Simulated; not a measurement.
# Cr2K4O4, LDA +U: a self-consistent calculation at fixed positions

Program: an electronic-structure code (development build), plane waves with its own PAW datasets. The cell is a known structure type with other elements put in, at an estimated volume. It was generated, and needn't be a real material.

## Input

Lengths are in Å, energies in eV and positions fractional. Keys for the starting density, mixing and convergence are left out.

```yaml
crystal:
  lattice:
    - [3.20773897, 0.0, 0.0]
    - [1.60386949, -5.76710496, 0.0]
    - [0.0, 0.0, -9.41846723]
  symmetry: { detect: false, time_reversal: true }
  atoms:
    - { symbol: Cr, position: [0.1219, 0.7562, 0.0], spin: 3.0 }
    - { symbol: Cr, position: [0.8781, 0.2438, 0.5], spin: 3.0 }
    - { symbol: K, position: [0.3944, 0.2112, 0.1526] }
    - { symbol: K, position: [0.6056, 0.7888, 0.6526] }
    - { symbol: K, position: [0.1479, 0.7042, 0.3306] }
    - { symbol: K, position: [0.8521, 0.2958, 0.8306] }
    - { symbol: O, position: [0.4799, 0.0402, 0.4099] }
    - { symbol: O, position: [0.5201, 0.9598, 0.9099] }
    - { symbol: O, position: [0.2795, 0.441, 0.5922] }
    - { symbol: O, position: [0.7205, 0.559, 0.0922] }
kpoints:
  mp_grid: { grid: [6, 3, 2], shift: [0.5, 0.5, 0.5] }
magnetization:
  spin_polarized: true
scf:
  occupations: { method: methfessel_paxton, width: 0.0135 }
  lower_state_search: standard
hamiltonian:
  pseudopotentials: { kind: paw }
  xc: lda
  hubbard:
    projectors: all-electron-ortho-atomic
    sites: [{ species: Cr, l: d, u_eff: 1.83 }]
basis:
  ecutwfc: 420
```

## Result

- Free energy: -14852.1582 eV per cell, -1485.2158 eV per atom (its zero depends on the PAW datasets)
- Energy extrapolated to zero smearing: -14852.1582 eV per cell
- Valence electrons: 88
- k-points at the start of the run: 18
- Spin: collinear
- Total spin moment of the cell: about 0.0 μB

Electrons near each atom are the smooth valence density's integral over a sphere (radii in Å: Cr 1.40, K 1.40, O 0.95). The spheres may overlap, only waves up to 11 Å⁻¹ are summed, and the values aren't ionic charges. The spin moments are the program's own, from other spheres that don't overlap.

| Atom | Electrons | Spin moment, μB |
|---|---|---|
| Cr 1 | 13.13 | 3.09 |
| Cr 2 | 13.13 | -3.09 |
| K 3 | 7.93 | 0.01 |
| K 4 | 7.93 | -0.01 |
| K 5 | 7.91 | 0.00 |
| K 6 | 7.91 | 0.00 |
| O 7 | 5.56 | 0.04 |
| O 8 | 5.56 | -0.04 |
| O 9 | 5.55 | 0.04 |
| O 10 | 5.55 | -0.04 |

Long-wave Fourier components of the smooth valence density, as its integral over the cell times exp(-iG·r), in electrons:

| h k l | d, Å | Re | Im |
|---|---|---|---|
| 0 1 0 | 5.767 | 0.75 | 0.00 |
| 0 1 1 | 4.918 | 1.35 | 14.9 |
| 0 1 -1 | 4.918 | -1.35 | 14.9 |
| 0 0 2 | 4.709 | 20.4 | -1.37 |
| 0 1 2 | 3.648 | 2.02 | 12.2 |
| 0 1 -2 | 3.648 | 2.02 | -12.2 |
| 1 1 0 | 3.091 | 0.72 | 0.00 |
| 1 0 0 | 3.091 | 0.72 | 0.00 |
| 1 1 1 | 2.936 | 7.73 | 4.11 |
| 1 1 -1 | 2.936 | -7.73 | 4.11 |
| 1 0 1 | 2.936 | -7.73 | -4.11 |
| 1 0 -1 | 2.936 | 7.73 | -4.11 |
| 0 2 0 | 2.884 | -20.6 | 0.00 |
| 0 1 3 | 2.757 | -1.91 | 34.4 |

This state isn't known to be the ground state.
